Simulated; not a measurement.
# S3Sr4Ca2, PBE: a self-consistent calculation at fixed positions

Program: an electronic-structure code (development build), plane waves with its own PAW datasets. The cell is a crystal's, with a point defect. It was generated, and needn't be a real material.

## Input

Lengths are in Å, energies in eV and positions fractional. Keys for the starting density, mixing and convergence are left out.

```yaml
crystal:
  lattice:
    - [8.341633, -0.009367, 0.000739]
    - [-4.178929, 7.258791, -0.008233]
    - [0.000366, -0.004494, 4.134288]
  atoms:
    - { symbol: S, position: [0.336388, 0.693005, 0.922133] }
    - { symbol: S, position: [0.638793, 0.312868, 0.926392] }
    - { symbol: Sr, position: [0.60766, 0.999426, 0.555873] }
    - { symbol: Ca, position: [0.437204, 0.482793, 0.426323] }
    - { symbol: Ca, position: [0.967961, 0.583294, 0.465011] }
    - { symbol: Sr, position: [0.231237, 0.983885, 0.062392] }
    - { symbol: Sr, position: [0.772405, 0.73636, 0.029394] }
    - { symbol: Sr, position: [0.022984, 0.233632, 0.996258] }
    - { symbol: S, position: [0.987852, 0.012447, 0.587767] }
kpoints:
  mp_grid: { grid: [3, 3, 4], shift: [0.5, 0.0, 0.0] }
magnetization:
  spin_polarized: false
scf:
  occupations: { method: fermi_dirac }
  lower_state_search: "off"
hamiltonian:
  pseudopotentials: { kind: paw }
  xc: pbe
basis:
  ecutwfc: 420
```

## Result

- Free energy: -20522.5648 eV per cell, -2280.2850 eV per atom (its zero depends on the PAW datasets)
- Energy extrapolated to zero smearing: -20522.3991 eV per cell
- Valence electrons: 78
- k-points at the start of the run: 19
- Spin: not polarised

Electrons near each atom are the smooth valence density's integral over a sphere (radii in Å: S 1.32, Sr 1.40, Ca 1.40). The spheres may overlap, only waves up to 11 Å⁻¹ are summed, and the values aren't ionic charges.

| Atom | Electrons |
|---|---|
| S 1 | 5.25 |
| S 2 | 5.21 |
| Sr 3 | 8.10 |
| Ca 4 | 8.45 |
| Ca 5 | 8.45 |
| Sr 6 | 8.14 |
| Sr 7 | 8.24 |
| Sr 8 | 8.29 |
| S 9 | 5.51 |

Long-wave Fourier components of the smooth valence density, as its integral over the cell times exp(-iG·r), in electrons:

| h k l | d, Å | Re | Im |
|---|---|---|---|
| 0 1 0 | 7.254 | 2.04 | 4.03 |
| 1 -1 0 | 7.239 | 5.28 | 0.11 |
| 1 0 0 | 7.224 | 3.63 | 2.43 |
| 1 -2 0 | 4.188 | -6.35 | 1.11 |
| 1 1 0 | 4.180 | 1.08 | -2.14 |
| 2 -1 0 | 4.171 | 2.01 | -2.96 |
| 0 0 1 | 4.134 | 3.07 | 0.01 |
| 0 2 0 | 3.627 | 7.63 | -5.54 |
| 2 -2 0 | 3.619 | 2.30 | 4.95 |
| 2 0 0 | 3.612 | 7.40 | 0.33 |
| 0 1 -1 | 3.595 | 4.21 | -6.51 |
| 1 -1 1 | 3.592 | -0.30 | -6.74 |
| 1 0 -1 | 3.590 | 6.74 | -2.86 |
| 0 1 1 | 3.588 | 7.77 | 2.78 |

This state isn't known to be the ground state.
